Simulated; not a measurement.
# Cd2Ba6, PBE: a self-consistent calculation at fixed positions

Program: an electronic-structure code (development build), plane waves with its own PAW datasets. The cell is disordered. It was generated, and needn't be a real material.

## Input

Lengths are in Å, energies in eV and positions fractional. Keys for the starting density, mixing and convergence are left out.

```yaml
crystal:
  lattice:
    - [8.371649, -1.094136, 1.88679]
    - [-0.668825, 6.236696, -0.416114]
    - [1.312443, 0.615483, 7.624569]
  atoms:
    - { symbol: Cd, position: [0.890493, 0.252101, 0.315989] }
    - { symbol: Cd, position: [0.220124, 0.497511, 0.952621] }
    - { symbol: Ba, position: [0.922523, 0.356445, 0.737112] }
    - { symbol: Ba, position: [0.385306, 0.515996, 0.295649] }
    - { symbol: Ba, position: [0.212995, 0.958726, 0.593757] }
    - { symbol: Ba, position: [0.435092, 0.079878, 0.944929] }
    - { symbol: Ba, position: [0.905901, 0.775067, 0.102818] }
    - { symbol: Ba, position: [0.631242, 0.664753, 0.627129] }
kpoints:
  mp_grid: { grid: [3, 3, 3], shift: [0.0, 0.0, 0.0] }
magnetization:
  spin_polarized: false
scf:
  occupations: { method: fermi_dirac }
  lower_state_search: "off"
hamiltonian:
  pseudopotentials: { kind: paw }
  xc: pbe
basis:
  ecutwfc: 420
```

## Result

- Free energy: -52205.4346 eV per cell, -6525.6793 eV per atom (its zero depends on the PAW datasets)
- Energy extrapolated to zero smearing: -52205.2433 eV per cell
- Valence electrons: 100
- k-points at the start of the run: 14
- Spin: not polarised

Electrons near each atom are the smooth valence density's integral over a sphere (radii in Å: Cd 1.40, Ba 1.40). The spheres may overlap, only waves up to 11 Å⁻¹ are summed, and the values aren't ionic charges.

| Atom | Electrons |
|---|---|
| Cd 1 | 18.64 |
| Cd 2 | 18.73 |
| Ba 3 | 7.40 |
| Ba 4 | 7.38 |
| Ba 5 | 7.38 |
| Ba 6 | 7.38 |
| Ba 7 | 7.38 |
| Ba 8 | 7.38 |

Long-wave Fourier components of the smooth valence density, as its integral over the cell times exp(-iG·r), in electrons:

| h k l | d, Å | Re | Im |
|---|---|---|---|
| 1 0 0 | 7.769 | 14.7 | -8.74 |
| 0 0 1 | 7.185 | 9.05 | -3.15 |
| 1 0 1 | 6.683 | 10.5 | -26.5 |
| 0 1 0 | 6.071 | -19.2 | -11.4 |
| 1 -1 0 | 5.530 | -8.98 | 22.7 |
| 0 1 1 | 4.869 | -21.1 | 3.46 |
| 1 -1 1 | 4.831 | 6.86 | 5.27 |
| 1 0 -1 | 4.495 | -11.8 | -8.56 |
| 0 1 -1 | 4.436 | -0.92 | 4.61 |
| 1 1 0 | 4.276 | 3.66 | -3.50 |
| 1 1 1 | 4.218 | -14.9 | 16.2 |
| 2 0 1 | 4.133 | 16.7 | -8.39 |
| 1 -1 -1 | 4.039 | -11.8 | 4.53 |
| 2 0 0 | 3.885 | -7.68 | 19.5 |

This state isn't known to be the ground state.
